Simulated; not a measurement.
# Si2O6Ca4, r2SCAN: a self-consistent calculation at fixed positions

Program: an electronic-structure code (development build), plane waves with its own PAW datasets. The cell is a known structure type with other elements put in, at an estimated volume. It was generated, and needn't be a real material.

## Input

Lengths are in Å, energies in eV and positions fractional. Keys for the starting density, mixing and convergence are left out.

```yaml
crystal:
  lattice:
    - [0.0, 6.22297, 0.0]
    - [5.390829, -3.111485, 0.0]
    - [0.0, 0.0, -4.972174]
  atoms:
    - { symbol: Si, position: [0.166, 0.0, 0.437] }
    - { symbol: Si, position: [0.834, 0.0, 0.937] }
    - { symbol: O, position: [0.416, 0.26, 0.5] }
    - { symbol: O, position: [0.584, 0.74, 0.0] }
    - { symbol: O, position: [0.156, 0.74, 0.5] }
    - { symbol: O, position: [0.844, 0.26, 0.0] }
    - { symbol: Ca, position: [0.505, 0.332, 0.0] }
    - { symbol: Ca, position: [0.495, 0.668, 0.5] }
    - { symbol: Ca, position: [0.173, 0.668, 0.0] }
    - { symbol: Ca, position: [0.827, 0.332, 0.5] }
    - { symbol: O, position: [0.077, 0.0, 0.105] }
    - { symbol: O, position: [0.923, 0.0, 0.605] }
kpoints:
  mp_grid: { grid: [4, 4, 4], shift: [0.0, 0.0, 0.5] }
magnetization:
  spin_polarized: false
scf:
  occupations: { method: cold, width: 0.0354 }
  lower_state_search: "off"
hamiltonian:
  pseudopotentials: { kind: paw }
  xc: r2scan
basis:
  ecutwfc: 500
```

## Result

- Free energy: -11987.4676 eV per cell, -998.9556 eV per atom (its zero depends on the PAW datasets)
- Energy extrapolated to zero smearing: -11987.4677 eV per cell
- Valence electrons: 84
- k-points at the start of the run: 14
- Spin: not polarised

Electrons near each atom are the smooth valence density's integral over a sphere (radii in Å: Si 1.40, O 0.95, Ca 1.40). The spheres may overlap, only waves up to 11 Å⁻¹ are summed, and the values aren't ionic charges.

| Atom | Electrons |
|---|---|
| Si 1 | 6.54 |
| Si 2 | 6.54 |
| O 3 | 5.86 |
| O 4 | 5.86 |
| O 5 | 5.86 |
| O 6 | 5.86 |
| Ca 7 | 8.64 |
| Ca 8 | 8.64 |
| Ca 9 | 8.64 |
| Ca 10 | 8.64 |
| O 11 | 5.91 |
| O 12 | 5.91 |

Long-wave Fourier components of the smooth valence density, as its integral over the cell times exp(-iG·r), in electrons:

| h k l | d, Å | Re | Im |
|---|---|---|---|
| 0 1 0 | 5.391 | -1.12 | 0.00 |
| 1 0 0 | 5.390 | 0.23 | 0.00 |
| 1 -1 0 | 5.390 | 0.23 | 0.00 |
| 1 0 1 | 3.655 | -3.86 | 0.89 |
| 1 0 -1 | 3.655 | 3.86 | 0.89 |
| 1 -1 1 | 3.655 | -3.86 | 0.89 |
| 1 -1 -1 | 3.655 | 3.86 | 0.89 |
| 1 1 0 | 3.112 | 24.4 | 0.00 |
| 1 -2 0 | 3.112 | 24.4 | 0.00 |
| 2 -1 0 | 3.111 | -22.5 | 0.00 |
| 0 2 0 | 2.695 | -17.7 | 0.00 |
| 2 0 0 | 2.695 | 9.54 | 0.00 |
| 2 -2 0 | 2.695 | 9.54 | 0.00 |
| 1 1 1 | 2.638 | -2.76 | 2.49 |

This state isn't known to be the ground state.
